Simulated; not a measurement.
# Br2Li2O4H8, a composed functional: a self-consistent calculation at fixed positions

Program: an electronic-structure code (development build), plane waves with its own PAW datasets. The cell comes from a database entry, at a slightly scaled volume.

## Input

Lengths are in Å, energies in eV and positions fractional. Keys for the starting density, mixing and convergence are left out.

```yaml
crystal:
  lattice:
    - [5.311378, 0.0, 0.0]
    - [2.65161, 5.836513, 0.0]
    - [0.888557, 2.721108, 5.746101]
  atoms:
    - { symbol: Br, position: [0.25544, 0.12204, 0.23322] }
    - { symbol: Br, position: [0.74456, 0.87796, 0.76678] }
    - { symbol: Li, position: [0.309, 0.378, 0.483] }
    - { symbol: Li, position: [0.691, 0.622, 0.517] }
    - { symbol: O, position: [0.9858, 0.7182, 0.2951] }
    - { symbol: O, position: [0.0142, 0.2818, 0.7049] }
    - { symbol: O, position: [0.6131, 0.4807, 0.2914] }
    - { symbol: O, position: [0.3869, 0.5193, 0.7086] }
    - { symbol: H, position: [0.978946, 0.862133, 0.315071] }
    - { symbol: H, position: [0.021054, 0.137867, 0.684929] }
    - { symbol: H, position: [0.808113, 0.371732, 0.301509] }
    - { symbol: H, position: [0.191887, 0.628268, 0.698491] }
    - { symbol: H, position: [0.58352, 0.622471, 0.138905] }
    - { symbol: H, position: [0.41648, 0.377529, 0.861095] }
    - { symbol: H, position: [0.967163, 0.779301, 0.127484] }
    - { symbol: H, position: [0.032837, 0.220699, 0.872516] }
kpoints:
  mp_grid: { grid: [4, 4, 3], shift: [0.5, 0.5, 0.5] }
magnetization:
  spin_polarized: false
scf:
  occupations: { method: fermi_dirac }
  lower_state_search: "off"
hamiltonian:
  pseudopotentials: { kind: paw }
  xc: { exchange: r2scan, correlation: pbesol }
basis:
  ecutwfc: 500
```

## Result

- Free energy: -8427.3534 eV per cell, -526.7096 eV per atom (its zero depends on the PAW datasets)
- Energy extrapolated to zero smearing: -8427.3534 eV per cell
- Valence electrons: 52
- k-points at the start of the run: 24
- Spin: not polarised

Electrons near each atom are the smooth valence density's integral over a sphere (radii in Å: Br 1.40, Li 1.40, O 0.95, H 0.66). The spheres may overlap, only waves up to 11 Å⁻¹ are summed, and the values aren't ionic charges.

| Atom | Electrons |
|---|---|
| Br 1 | 6.15 |
| Br 2 | 6.15 |
| Li 3 | 3.02 |
| Li 4 | 3.02 |
| O 5 | 6.05 |
| O 6 | 6.05 |
| O 7 | 6.05 |
| O 8 | 6.05 |
| H 9 | 1.04 |
| H 10 | 1.04 |
| H 11 | 1.04 |
| H 12 | 1.04 |
| H 13 | 1.03 |
| H 14 | 1.03 |
| H 15 | 1.03 |
| H 16 | 1.03 |

Long-wave Fourier components of the smooth valence density, as its integral over the cell times exp(-iG·r), in electrons:

| h k l | d, Å | Re | Im |
|---|---|---|---|
| 0 0 1 | 5.746 | -8.80 | 0.00 |
| 0 1 0 | 5.275 | -9.83 | 0.00 |
| 0 1 1 | 5.131 | 10.3 | 0.00 |
| 1 0 0 | 4.828 | 2.52 | 0.00 |
| 1 1 0 | 4.580 | -1.27 | 0.00 |
| 1 1 1 | 4.316 | -2.90 | 0.00 |
| 1 0 -1 | 3.801 | -0.36 | 0.00 |
| 1 0 1 | 3.600 | 1.04 | 0.00 |
| 0 1 -1 | 3.254 | 1.59 | 0.00 |
| 0 1 2 | 3.153 | -0.53 | 0.00 |
| 1 2 1 | 3.130 | 1.96 | 0.00 |
| 1 1 -1 | 3.127 | -0.03 | 0.00 |
| 1 -1 -1 | 3.042 | 17.7 | 0.00 |
| 1 -1 0 | 3.015 | 13.7 | 0.00 |

This state isn't known to be the ground state.
